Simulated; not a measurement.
# TeK2Cl6, r2SCANh: a self-consistent calculation at fixed positions

Program: an electronic-structure code (development build), plane waves with its own PAW datasets. The cell is strained, with displaced atoms. It was generated, and needn't be a real material.

## Input

Lengths are in Å, energies in eV and positions fractional. Keys for the starting density, mixing and convergence are left out.

```yaml
crystal:
  lattice:
    - [-0.031372, 6.939942, 0.07671]
    - [7.313771, -0.031372, -0.024599]
    - [3.658594, 3.400043, -5.103441]
  atoms:
    - { symbol: Te, position: [0.985951, 0.995033, 0.033713] }
    - { symbol: K, position: [0.246109, 0.734931, 0.515698] }
    - { symbol: K, position: [0.748858, 0.241759, 0.512034] }
    - { symbol: Cl, position: [0.24826, 0.259672, 0.512947] }
    - { symbol: Cl, position: [0.748189, 0.744693, 0.495375] }
    - { symbol: Cl, position: [0.256801, 0.255179, 0.985823] }
    - { symbol: Cl, position: [0.253733, 0.741188, 0.000192] }
    - { symbol: Cl, position: [0.748927, 0.743697, 0.008817] }
    - { symbol: Cl, position: [0.743769, 0.253058, 0.997782] }
kpoints:
  mp_grid: { grid: [2, 2, 2], shift: [0, 0, 0] }
magnetization:
  spin_polarized: false
scf:
  occupations: { method: fermi_dirac }
hamiltonian:
  pseudopotentials: { kind: paw }
  xc: r2scanh
basis:
  ecutwfc: 500
```

## Result

The hybrid ran on the mesh above. Its free energy and density were then corrected to a 3×3×4 mesh, by adding the change that an r2SCAN run showed between the two meshes.

- Free energy: -16592.7883 eV per cell, -1843.6431 eV per atom (its zero depends on the PAW datasets)
- Valence electrons: 76
- k-points at the start of the run: 8
- Spin: not polarised

Electrons near each atom are the smooth valence density's integral over a sphere (radii in Å: Te 1.40, K 1.40, Cl 1.28). The spheres may overlap, only waves up to 11 Å⁻¹ are summed, and the values aren't ionic charges.

| Atom | Electrons |
|---|---|
| Te 1 | 13.86 |
| K 2 | 7.77 |
| K 3 | 7.77 |
| Cl 4 | 6.19 |
| Cl 5 | 6.25 |
| Cl 6 | 6.23 |
| Cl 7 | 6.18 |
| Cl 8 | 6.20 |
| Cl 9 | 6.20 |

Long-wave Fourier components of the smooth valence density, as its integral over the cell times exp(-iG·r), in electrons:

| h k l | d, Å | Re | Im |
|---|---|---|---|
| 0 1 1 | 5.973 | 14.6 | -2.18 |
| 0 1 0 | 5.936 | 11.6 | 0.36 |
| 1 0 0 | 5.806 | 12.6 | 1.04 |
| 1 0 1 | 5.690 | 13.8 | -1.48 |
| 0 0 1 | 5.128 | 9.63 | -0.88 |
| 1 -1 0 | 5.056 | 9.75 | 1.68 |
| 1 1 1 | 5.012 | 9.61 | -1.17 |
| 0 2 1 | 3.657 | 13.1 | -1.95 |
| 1 -1 -1 | 3.637 | 13.0 | 2.53 |
| 1 1 0 | 3.604 | 13.1 | 2.67 |
| 1 1 2 | 3.565 | 12.9 | -3.47 |
| 1 -1 1 | 3.564 | 12.9 | -3.28 |
| 2 0 1 | 3.469 | 13.0 | -1.05 |
| 1 -2 -1 | 3.110 | 10.9 | 2.27 |

This state isn't known to be the ground state.
